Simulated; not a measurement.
# O2SeNd2, PBE: a self-consistent calculation at fixed positions

Program: an electronic-structure code (development build), plane waves with its own PAW datasets. The cell matches entry 2310833 of the Crystallography Open Database, at 1.019 times its volume per atom.

## Input

Lengths are in Å, energies in eV and positions fractional. Keys for the starting density, mixing and convergence are left out.

```yaml
crystal:
  lattice:
    - [2.000203, 3.464453, 0.0]
    - [-2.000203, 3.464453, 0.0]
    - [0.0, 0.0, 7.029646]
  atoms:
    - { symbol: O, position: [0.3333, 0.3334, 0.62] }
    - { symbol: O, position: [0.6667, 0.6666, 0.38] }
    - { symbol: Se, position: [0.0, 0.0, 0.0] }
    - { symbol: Nd, position: [0.3333, 0.3334, 0.29] }
    - { symbol: Nd, position: [0.6667, 0.6666, 0.71] }
kpoints:
  mp_grid: { grid: [5, 5, 3], shift: [0.0, 0.0, 0.0] }
magnetization:
  spin_polarized: false
scf:
  occupations: { method: fermi_dirac }
  lower_state_search: "off"
hamiltonian:
  pseudopotentials: { kind: paw }
  xc: pbe
basis:
  ecutwfc: 420
```

## Result

- Free energy: -21272.6851 eV per cell, -4254.5370 eV per atom (its zero depends on the PAW datasets)
- Energy extrapolated to zero smearing: -21272.1215 eV per cell
- Valence electrons: 56
- k-points at the start of the run: 24
- Spin: not polarised

Electrons near each atom are the smooth valence density's integral over a sphere (radii in Å: O 0.95, Se 1.40, Nd 1.40). The spheres may overlap, only waves up to 11 Å⁻¹ are summed, and the values aren't ionic charges.

| Atom | Electrons |
|---|---|
| O 1 | 5.66 |
| O 2 | 5.66 |
| Se 3 | 15.09 |
| Nd 4 | 11.55 |
| Nd 5 | 11.55 |

Long-wave Fourier components of the smooth valence density, as its integral over the cell times exp(-iG·r), in electrons:

| h k l | d, Å | Re | Im |
|---|---|---|---|
| 0 0 1 | 7.030 | 0.60 | 0.00 |
| 0 0 2 | 3.515 | -1.04 | 0.00 |
| 0 1 0 | 3.465 | -0.76 | 0.00 |
| 1 1 0 | 3.465 | -0.75 | 0.00 |
| 1 0 0 | 3.465 | -0.75 | 0.00 |
| 0 1 1 | 3.108 | 10.3 | 0.00 |
| 0 1 -1 | 3.108 | 22.3 | 0.00 |
| 1 1 1 | 3.108 | 22.3 | 0.00 |
| 1 1 -1 | 3.108 | 10.3 | 0.00 |
| 1 0 1 | 3.108 | 10.3 | 0.00 |
| 1 0 -1 | 3.108 | 22.3 | 0.00 |
| 0 1 2 | 2.467 | 10.9 | 0.00 |
| 0 1 -2 | 2.467 | 16.0 | 0.00 |
| 1 0 2 | 2.467 | 10.9 | 0.00 |

This state isn't known to be the ground state.
